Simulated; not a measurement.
# NbO6Ba2Tm, PBE +U: a self-consistent calculation at fixed positions

Program: an electronic-structure code (development build), plane waves with its own PAW datasets. The cell is a known structure type with other elements put in, at an estimated volume. It was generated, and needn't be a real material.

## Input

Lengths are in Å, energies in eV and positions fractional. Keys for the starting density, mixing and convergence are left out.

```yaml
crystal:
  lattice:
    - [0.0, 5.93164772, 0.0]
    - [5.93164772, 0.0, 0.0]
    - [2.96582386, 2.96582386, -4.20357127]
  atoms:
    - { symbol: Nb, position: [0.5, 0.5, 0.0], spin: 1.0 }
    - { symbol: O, position: [0.292, 0.242, 0.0], spin: 0.0 }
    - { symbol: O, position: [0.242, 0.708, 0.0], spin: 0.0 }
    - { symbol: O, position: [0.708, 0.758, 0.0], spin: 0.0 }
    - { symbol: O, position: [0.758, 0.292, 0.0], spin: 0.0 }
    - { symbol: Ba, position: [0.75, 0.25, 0.5], spin: 0.0 }
    - { symbol: Ba, position: [0.25, 0.75, 0.5], spin: 0.0 }
    - { symbol: O, position: [0.271, 0.271, 0.458], spin: 0.0 }
    - { symbol: O, position: [0.729, 0.729, 0.542], spin: 0.0 }
    - { symbol: Tm, position: [0.0, 0.0, 0.0], spin: -2.0 }
kpoints:
  mp_grid: { grid: [4, 4, 4], shift: [0.0, 0.0, 0.5] }
magnetization:
  spin_polarized: true
scf:
  occupations: { method: gaussian, width: 0.0309 }
hamiltonian:
  pseudopotentials: { kind: paw }
  xc: pbe
  hubbard:
    projectors: all-electron-ortho-atomic
    sites:
      - { species: Tm, l: f, u_eff: 4.93 }
      - { species: O, l: p, u_eff: 0.0 }
    v: [{ species: [Tm, O], l: [f, p], v: 0.48, r_cut: 2.699 }]
basis:
  ecutwfc: 420
```

## Result

- Free energy: -32782.1965 eV per cell, -3278.2196 eV per atom (its zero depends on the PAW datasets)
- Energy extrapolated to zero smearing: -32782.1965 eV per cell
- Valence electrons: 92
- k-points at the start of the run: 12
- Spin: collinear
- Total spin moment of the cell: about -2.0 μB

Electrons near each atom are the smooth valence density's integral over a sphere (radii in Å: Nb 1.40, O 0.95, Ba 1.40, Tm 1.40). The spheres may overlap, only waves up to 11 Å⁻¹ are summed, and the values aren't ionic charges. The spin moments are the program's own, from other spheres that don't overlap.

| Atom | Electrons | Spin moment, μB |
|---|---|---|
| Nb 1 | 12.41 | 0.00 |
| O 2 | 5.73 | -0.01 |
| O 3 | 5.73 | -0.01 |
| O 4 | 5.73 | -0.01 |
| O 5 | 5.73 | -0.01 |
| Ba 6 | 7.37 | 0.00 |
| Ba 7 | 7.37 | 0.00 |
| O 8 | 5.75 | 0.00 |
| O 9 | 5.75 | 0.00 |
| Tm 10 | 20.95 | -1.94 |

Long-wave Fourier components of the smooth valence density, as the integral over the cell of the density times exp(-iG·r), in electrons:

| h k l | d, Å | Re | Im |
|---|---|---|---|
| 0 1 0 | 4.847 | 5.81 | 0.00 |
| 0 1 1 | 4.847 | 5.81 | 0.00 |
| 1 0 0 | 4.847 | 5.81 | 0.00 |
| 1 0 1 | 4.847 | 5.81 | 0.00 |
| 0 0 1 | 4.204 | 27.1 | 0.00 |
| 1 1 1 | 4.194 | 26.4 | 0.00 |
| 1 -1 0 | 4.194 | 26.4 | 0.00 |
| 1 1 0 | 2.969 | 19.8 | 0.00 |
| 1 1 2 | 2.969 | 19.8 | 0.00 |
| 1 -1 1 | 2.969 | 19.8 | 0.00 |
| 1 -1 -1 | 2.969 | 19.8 | 0.00 |
| 0 2 1 | 2.966 | 21.0 | 0.00 |
| 2 0 1 | 2.966 | 21.0 | 0.00 |
| 0 1 2 | 2.534 | 10.0 | 0.00 |

This state isn't known to be the ground state. An open f shell has many self-consistent states, and a run often ends in a higher one.
